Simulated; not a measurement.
# Pd4F8, a composed functional: a self-consistent calculation at fixed positions

Program: an electronic-structure code (development build), plane waves with its own PAW datasets. The cell matches entry 1008246 of the Crystallography Open Database, at 0.994 times its volume per atom.

## Input

Lengths are in Å, energies in eV and positions fractional. Keys for the starting density, mixing and convergence are left out.

```yaml
crystal:
  lattice:
    - [5.31738298, 0.0, 0.0]
    - [0.0, 5.31738298, 0.0]
    - [0.0, 0.0, 5.31738298]
  atoms:
    - { symbol: Pd, position: [0.0, 0.0, 0.0] }
    - { symbol: Pd, position: [0.5, 0.0, 0.5] }
    - { symbol: Pd, position: [0.5, 0.5, 0.0] }
    - { symbol: Pd, position: [0.0, 0.5, 0.5] }
    - { symbol: F, position: [0.344, 0.344, 0.344] }
    - { symbol: F, position: [0.156, 0.656, 0.844] }
    - { symbol: F, position: [0.844, 0.156, 0.656] }
    - { symbol: F, position: [0.656, 0.844, 0.156] }
    - { symbol: F, position: [0.658, 0.658, 0.658] }
    - { symbol: F, position: [0.842, 0.342, 0.158] }
    - { symbol: F, position: [0.158, 0.842, 0.342] }
    - { symbol: F, position: [0.342, 0.158, 0.842] }
kpoints:
  mp_grid: { grid: [4, 4, 4], shift: [0.0, 0.0, 0.0] }
magnetization:
  spin_polarized: false
scf:
  occupations: { method: fermi_dirac }
  lower_state_search: "off"
hamiltonian:
  pseudopotentials: { kind: paw }
  xc: { exchange: b88, correlation: pbe }
basis:
  ecutwfc: 420
```

## Result

- Free energy: -34430.8041 eV per cell, -2869.2337 eV per atom (its zero depends on the PAW datasets)
- Energy extrapolated to zero smearing: -34430.6733 eV per cell
- Valence electrons: 128
- k-points at the start of the run: 11
- Spin: not polarised

Electrons near each atom are the smooth valence density's integral over a sphere (radii in Å: Pd 1.40, F 0.96). The spheres may overlap, only waves up to 11 Å⁻¹ are summed, and the values aren't ionic charges.

| Atom | Electrons |
|---|---|
| Pd 1 | 17.00 |
| Pd 2 | 17.00 |
| Pd 3 | 17.00 |
| Pd 4 | 17.00 |
| F 5 | 6.65 |
| F 6 | 6.65 |
| F 7 | 6.65 |
| F 8 | 6.65 |
| F 9 | 6.65 |
| F 10 | 6.65 |
| F 11 | 6.65 |
| F 12 | 6.65 |

Long-wave Fourier components of the smooth valence density, as the integral over the cell of the density times exp(-iG·r), in electrons:

| h k l | d, Å | Re | Im |
|---|---|---|---|
| 0 1 1 | 3.760 | 0.00 | 0.12 |
| 0 1 -1 | 3.760 | 0.00 | 0.12 |
| 1 0 1 | 3.760 | 0.00 | 0.12 |
| 1 0 -1 | 3.760 | 0.00 | -0.12 |
| 1 1 0 | 3.760 | 0.00 | 0.12 |
| 1 -1 0 | 3.760 | 0.00 | 0.12 |
| 1 1 1 | 3.070 | 39.5 | -0.32 |
| 1 1 -1 | 3.070 | 39.5 | 0.32 |
| 1 -1 1 | 3.070 | 39.5 | 0.32 |
| 1 -1 -1 | 3.070 | 39.5 | -0.32 |
| 0 0 2 | 2.659 | 26.0 | 0.00 |
| 0 2 0 | 2.659 | 26.0 | 0.00 |
| 2 0 0 | 2.659 | 26.0 | 0.00 |
| 0 1 2 | 2.378 | 0.00 | -0.28 |

This state isn't known to be the ground state.
